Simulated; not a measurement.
# W2Se4, a composed functional: a self-consistent calculation at fixed positions

Program: an electronic-structure code (development build), plane waves with its own PAW datasets. The cell is strained, with displaced atoms. It was generated, and needn't be a real material.

## Input

Lengths are in Å, energies in eV and positions fractional. Keys for the starting density, mixing and convergence are left out.

```yaml
crystal:
  lattice:
    - [1.53339, 2.776478, 0.029388]
    - [-1.604202, 2.817362, 0.024472]
    - [0.01938, 0.122591, 12.835806]
  atoms:
    - { symbol: W, position: [0.277383, 0.367898, 0.247972], spin: 1.0 }
    - { symbol: W, position: [0.647734, 0.692813, 0.746943], spin: 1.0 }
    - { symbol: Se, position: [0.315555, 0.377093, 0.628283] }
    - { symbol: Se, position: [0.683068, 0.670654, 0.124111] }
    - { symbol: Se, position: [0.315646, 0.339154, 0.884646] }
    - { symbol: Se, position: [0.653863, 0.650657, 0.373694] }
kpoints:
  mp_grid: { grid: [4, 4, 1], shift: [0, 0, 0] }
magnetization:
  spin_polarized: true
scf:
  occupations: { method: cold, width: 0.268 }
hamiltonian:
  pseudopotentials: { kind: paw }
  xc:
    exchange: pbe
    correlation: pbe
    exx: { coeff: 0.202, omega: 0.194 }
basis:
  ecutwfc: 420
```

## Result

The hybrid ran on the mesh above. Its free energy and density were then corrected to a 7×6×2 mesh, by adding the change that a PBE run showed between the two meshes.

- Free energy: -42654.2616 eV per cell, -7109.0436 eV per atom (its zero depends on the PAW datasets)
- Valence electrons: 92
- k-points at the start of the run: 10
- Spin: collinear, with every site's spin moment under 0.01 μB

Electrons near each atom are the smooth valence density's integral over a sphere (radii in Å: W 1.40, Se 1.40). The spheres may overlap, only waves up to 11 Å⁻¹ are summed, and the values aren't ionic charges.

| Atom | Electrons |
|---|---|
| W 1 | 12.96 |
| W 2 | 12.81 |
| Se 3 | 15.58 |
| Se 4 | 15.51 |
| Se 5 | 15.23 |
| Se 6 | 15.46 |

Long-wave Fourier components of the smooth valence density, as its integral over the cell times exp(-iG·r), in electrons:

| h k l | d, Å | Re | Im |
|---|---|---|---|
| 0 0 1 | 12.834 | 0.94 | -0.49 |
| 0 0 2 | 6.417 | -22.8 | -0.86 |
| 0 0 3 | 4.278 | 2.92 | 1.02 |
| 0 0 4 | 3.208 | -29.2 | 4.03 |
| 1 1 0 | 2.796 | -27.1 | -0.08 |
| 0 1 0 | 2.766 | -30.7 | 2.82 |
| 1 1 1 | 2.743 | -18.2 | 1.72 |
| 1 1 -1 | 2.721 | 10.6 | -0.06 |
| 0 1 1 | 2.708 | 13.9 | -0.21 |
| 1 0 0 | 2.706 | -23.0 | -2.17 |
| 0 1 -1 | 2.701 | -10.4 | -2.05 |
| 1 0 1 | 2.655 | 14.7 | -1.27 |
| 1 0 -1 | 2.641 | -12.8 | 1.36 |
| 1 1 2 | 2.581 | 8.87 | 1.84 |

This state isn't known to be the ground state.
